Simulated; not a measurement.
# Ru2Si2U, a composed functional: a self-consistent calculation at fixed positions

Program: an electronic-structure code (development build), plane waves with its own PAW datasets. The cell matches entry 1539563 of the Crystallography Open Database, at 1.035 times its volume per atom.

## Input

Lengths are in Å, energies in eV and positions fractional. Keys for the starting density, mixing and convergence are left out.

```yaml
crystal:
  lattice:
    - [-2.12206121, 2.12206121, 4.92838095]
    - [2.12206121, -2.12206121, 4.92838095]
    - [2.12206121, 2.12206121, -4.92838095]
  atoms:
    - { symbol: Ru, position: [0.75, 0.25, 0.5] }
    - { symbol: Ru, position: [0.25, 0.75, 0.5] }
    - { symbol: Si, position: [0.371, 0.371, 0.0] }
    - { symbol: Si, position: [0.629, 0.629, 0.0] }
    - { symbol: U, position: [0.0, 0.0, 0.0] }
kpoints:
  mp_grid: { grid: [5, 5, 6], shift: [0.0, 0.0, 0.5] }
magnetization:
  spin_polarized: false
scf:
  occupations: { method: fermi_dirac, width: 0.0272 }
  lower_state_search: "off"
hamiltonian:
  pseudopotentials: { kind: paw }
  xc:
    exchange: { pbe: { weight: 1.0, kappa: 1.176, mu: 0.1551 } }
    correlation: pbesol
basis:
  ecutwfc: 420
```

## Result

- Free energy: -26925.2813 eV per cell, -5385.0563 eV per atom (its zero depends on the PAW datasets)
- Energy extrapolated to zero smearing: -26925.2737 eV per cell
- Valence electrons: 54
- k-points at the start of the run: 45
- Spin: not polarised

Electrons near each atom are the smooth valence density's integral over a sphere (radii in Å: Ru 1.40, Si 1.40, U 1.40). The spheres may overlap, only waves up to 11 Å⁻¹ are summed, and the values aren't ionic charges.

| Atom | Electrons |
|---|---|
| Ru 1 | 15.33 |
| Ru 2 | 15.33 |
| Si 3 | 3.77 |
| Si 4 | 3.77 |
| U 5 | 10.71 |

Long-wave Fourier components of the smooth valence density, as the integral over the cell of the density times exp(-iG·r), in electrons:

| h k l | d, Å | Re | Im |
|---|---|---|---|
| 1 1 -1 | 4.928 | -17.0 | 0.00 |
| 0 1 0 | 3.898 | 5.14 | 0.00 |
| 0 1 -1 | 3.898 | 5.14 | 0.00 |
| 1 0 0 | 3.898 | 5.14 | 0.00 |
| 1 0 -1 | 3.898 | 5.14 | 0.00 |
| 0 0 1 | 3.001 | -11.9 | 0.00 |
| 1 -1 0 | 3.001 | -11.9 | 0.00 |
| 1 2 -2 | 2.598 | 5.09 | 0.00 |
| 1 2 -1 | 2.598 | 5.09 | 0.00 |
| 2 1 -2 | 2.598 | 5.09 | 0.00 |
| 2 1 -1 | 2.598 | 5.09 | 0.00 |
| 0 2 -1 | 2.563 | 20.2 | 0.00 |
| 1 1 0 | 2.563 | 20.2 | 0.00 |
| 1 1 -2 | 2.563 | 20.2 | 0.00 |

This state isn't known to be the ground state.
